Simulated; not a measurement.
# Nb2Ag4, PBE: a self-consistent calculation at fixed positions

Program: an electronic-structure code (development build), plane waves with its own PAW datasets. The cell is a known structure type with other elements put in, at an estimated volume. It was generated, and needn't be a real material.

## Input

Lengths are in Å, energies in eV and positions fractional. Keys for the starting density, mixing and convergence are left out.

```yaml
crystal:
  lattice:
    - [0.0, 3.81811, 3.81811]
    - [3.81811, 0.0, 3.81811]
    - [3.81811, 3.81811, 0.0]
  atoms:
    - { symbol: Nb, position: [0.0, 0.0, 0.0], spin: 1, spin_axis: [0.05161, -0.006, -0.99865] }
    - { symbol: Nb, position: [0.25, 0.25, 0.25], spin: 1, spin_axis: [-0.80141, -0.59096, 0.09225] }
    - { symbol: Ag, position: [0.625, 0.625, 0.625] }
    - { symbol: Ag, position: [0.125, 0.625, 0.625] }
    - { symbol: Ag, position: [0.625, 0.625, 0.125] }
    - { symbol: Ag, position: [0.625, 0.125, 0.625] }
kpoints:
  mp_grid: { grid: [4, 4, 4], shift: [0.0, 0.0, 0.0] }
magnetization:
  noncollinear: true
  spin_orbit: false
scf:
  occupations: { method: fermi_dirac }
hamiltonian:
  pseudopotentials: { kind: paw }
  xc: pbe
basis:
  ecutwfc: 420
```

## Result

- Free energy: -39463.7004 eV per cell, -6577.2834 eV per atom (its zero depends on the PAW datasets)
- Energy extrapolated to zero smearing: -39463.5791 eV per cell
- Valence electrons: 102
- k-points at the start of the run: 64 (the crystal's symmetry wasn't imposed)
- Spin: spinor wavefunctions
- Total spin moment of the cell: about (0.1, 0.0, -2.5) μB

Electrons near each atom are the smooth valence density's integral over a sphere (radii in Å: Nb 1.40, Ag 1.40). The spheres may overlap, only waves up to 11 Å⁻¹ are summed, and the values aren't ionic charges. The spin moments are the program's own, under a smooth weight round each atom that overlaps its neighbours', so an atom can show some of a neighbour's spin and they needn't add up to the total.

| Atom | Electrons | Spin moment (x, y, z), μB |
|---|---|---|
| Nb 1 | 10.96 | 0.04, 0.00, -0.65 |
| Nb 2 | 10.96 | 0.04, 0.00, -0.65 |
| Ag 3 | 18.26 | 0.00, 0.00, -0.06 |
| Ag 4 | 18.26 | 0.00, 0.00, -0.06 |
| Ag 5 | 18.26 | 0.00, 0.00, -0.06 |
| Ag 6 | 18.26 | 0.00, 0.00, -0.06 |

Long-wave Fourier components of the smooth valence density, as its integral over the cell times exp(-iG·r), in electrons:

| h k l | d, Å | Re | Im |
|---|---|---|---|
| 1 1 1 | 4.409 | -12.6 | -12.6 |
| 0 0 1 | 4.409 | -12.6 | 12.6 |
| 0 1 0 | 4.409 | -12.6 | 12.6 |
| 1 0 0 | 4.409 | -12.6 | 12.6 |
| 1 1 2 | 2.700 | 11.8 | 0.00 |
| 1 2 1 | 2.700 | 11.8 | 0.00 |
| 1 -1 0 | 2.700 | 11.8 | 0.00 |
| 2 1 1 | 2.700 | 11.8 | 0.00 |
| 0 1 -1 | 2.700 | 11.8 | 0.00 |
| 1 0 -1 | 2.700 | 11.8 | 0.00 |
| 0 1 2 | 2.302 | 18.7 | 18.7 |
| 0 2 1 | 2.302 | 18.7 | 18.7 |
| 1 0 2 | 2.302 | 18.7 | 18.7 |
| 1 2 2 | 2.302 | 18.7 | -18.7 |

This state isn't known to be the ground state.
